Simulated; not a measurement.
# S2O3Tm, PBE: a self-consistent calculation at fixed positions

Program: an electronic-structure code (development build), plane waves with its own PAW datasets. The cell is a known structure type with other elements put in, then strained and with its atoms displaced. It was generated, and needn't be a real material.

## Input

Lengths are in Å, energies in eV and positions fractional. Keys for the starting density, mixing and convergence are left out.

```yaml
crystal:
  lattice:
    - [-0.015811, 4.977131, -0.10524]
    - [5.092272, -2.505562, 0.069947]
    - [-0.012648, 0.082585, -3.750982]
  atoms:
    - { symbol: S, position: [0.65564, 0.316985, 0.489174] }
    - { symbol: S, position: [0.330624, 0.674891, 0.47075] }
    - { symbol: O, position: [0.481405, 0.014608, 0.995492] }
    - { symbol: O, position: [0.851558, 0.70559, 0.432465] }
    - { symbol: O, position: [0.130749, 0.297785, 0.480383] }
    - { symbol: Tm, position: [0.005076, 0.007035, 0.993212] }
kpoints:
  mp_grid: { grid: [4, 4, 5], shift: [0.5, 0.0, 0.0] }
magnetization:
  spin_polarized: false
scf:
  occupations: { method: fermi_dirac }
  lower_state_search: "off"
hamiltonian:
  pseudopotentials: { kind: paw }
  xc: pbe
basis:
  ecutwfc: 420
```

## Result

- Free energy: -16413.8221 eV per cell, -2735.6370 eV per atom (its zero depends on the PAW datasets)
- Energy extrapolated to zero smearing: -16413.5681 eV per cell
- Valence electrons: 53
- k-points at the start of the run: 40
- Spin: not polarised

Electrons near each atom are the smooth valence density's integral over a sphere (radii in Å: S 1.32, O 0.95, Tm 1.40). The spheres may overlap, only waves up to 11 Å⁻¹ are summed, and the values aren't ionic charges.

| Atom | Electrons |
|---|---|
| S 1 | 4.93 |
| S 2 | 5.00 |
| O 3 | 5.41 |
| O 4 | 5.51 |
| O 5 | 5.53 |
| Tm 6 | 20.78 |

Long-wave Fourier components of the smooth valence density, as its integral over the cell times exp(-iG·r), in electrons:

| h k l | d, Å | Re | Im |
|---|---|---|---|
| 0 1 0 | 5.084 | 18.1 | -1.38 |
| 1 -1 0 | 4.479 | 15.0 | -0.56 |
| 1 0 0 | 4.457 | 16.0 | -1.05 |
| 0 0 1 | 3.748 | 6.50 | -2.60 |
| 0 1 -1 | 3.026 | 23.2 | -2.42 |
| 0 1 1 | 3.008 | 26.2 | 1.03 |
| 1 -1 1 | 2.935 | 8.48 | -1.73 |
| 1 0 1 | 2.921 | 9.11 | -1.57 |
| 1 0 -1 | 2.819 | 7.22 | -0.34 |
| 1 -1 -1 | 2.817 | 9.58 | -0.69 |
| 1 -2 0 | 2.809 | 7.56 | -1.02 |
| 1 1 0 | 2.793 | 7.61 | -1.33 |
| 0 2 0 | 2.542 | 8.86 | -2.00 |
| 2 -1 0 | 2.487 | 28.3 | 2.06 |

This state isn't known to be the ground state.
